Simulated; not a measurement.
# Ag2K2F8, LDA: a self-consistent calculation at fixed positions

Program: an electronic-structure code (development build), plane waves with its own PAW datasets. The cell is a known structure type with other elements put in, at an estimated volume, with no exact symmetry. It was generated, and needn't be a real material.

## Input

Lengths are in Å, energies in eV and positions fractional. Keys for the starting density, mixing and convergence are left out.

```yaml
crystal:
  lattice:
    - [0.03300386, 5.58009334, -0.06089608]
    - [5.81734231, 0.03300386, 0.11023774]
    - [2.81626445, 2.86671036, -5.7656747]
  atoms:
    - { symbol: Ag, position: [0.488868, 0.993328, 0.012095] }
    - { symbol: Ag, position: [0.987063, 0.497899, 0.988904] }
    - { symbol: K, position: [0.251206, 0.240543, 0.499271] }
    - { symbol: K, position: [0.751602, 0.770269, 0.493826] }
    - { symbol: F, position: [0.763937, 0.275486, 0.771698] }
    - { symbol: F, position: [0.253299, 0.453517, 0.774745] }
    - { symbol: F, position: [0.457038, 0.952082, 0.780844] }
    - { symbol: F, position: [0.945029, 0.800361, 0.781819] }
    - { symbol: F, position: [0.707687, 0.561338, 0.242009] }
    - { symbol: F, position: [0.229284, 0.744102, 0.230922] }
    - { symbol: F, position: [0.064955, 0.248327, 0.228664] }
    - { symbol: F, position: [0.552551, 0.02714, 0.219064] }
kpoints:
  mp_grid: { grid: [4, 4, 3], shift: [0.5, 0.0, 0.0] }
magnetization:
  spin_polarized: false
scf:
  occupations: { method: gaussian, width: 0.113 }
  lower_state_search: "off"
hamiltonian:
  pseudopotentials: { kind: paw }
  xc: lda
basis:
  ecutwfc: 420
```

## Result

- Free energy: -24255.5768 eV per cell, -2021.2981 eV per atom (its zero depends on the PAW datasets)
- Energy extrapolated to zero smearing: -24255.5768 eV per cell
- Valence electrons: 112
- k-points at the start of the run: 24
- Spin: not polarised

Electrons near each atom are the smooth valence density's integral over a sphere (radii in Å: Ag 1.40, K 1.40, F 0.96). The spheres may overlap, only waves up to 11 Å⁻¹ are summed, and the values aren't ionic charges.

| Atom | Electrons |
|---|---|
| Ag 1 | 19.79 |
| Ag 2 | 19.01 |
| K 3 | 7.87 |
| K 4 | 7.86 |
| F 5 | 6.67 |
| F 6 | 6.79 |
| F 7 | 6.74 |
| F 8 | 6.67 |
| F 9 | 6.64 |
| F 10 | 6.78 |
| F 11 | 6.64 |
| F 12 | 6.82 |

Long-wave Fourier components of the smooth valence density, as its integral over the cell times exp(-iG·r), in electrons:

| h k l | d, Å | Re | Im |
|---|---|---|---|
| 0 0 1 | 5.786 | 26.0 | -0.59 |
| 0 1 0 | 5.276 | 2.50 | 1.55 |
| 0 1 1 | 5.118 | 2.03 | -0.71 |
| 1 0 1 | 5.068 | -1.38 | 3.31 |
| 1 0 0 | 4.983 | -0.75 | 0.04 |
| 1 1 1 | 4.050 | -32.6 | -0.84 |
| 1 -1 0 | 4.001 | -29.2 | 0.75 |
| 1 -1 1 | 3.357 | -39.4 | -1.91 |
| 1 1 0 | 3.335 | -40.6 | -2.83 |
| 1 1 2 | 3.301 | -37.3 | -1.12 |
| 0 1 -1 | 3.272 | -1.46 | 1.82 |
| 1 -1 -1 | 3.229 | -39.1 | -0.17 |
| 1 0 2 | 3.205 | -0.79 | 4.66 |
| 0 1 2 | 3.160 | -0.73 | -4.92 |

This state isn't known to be the ground state.
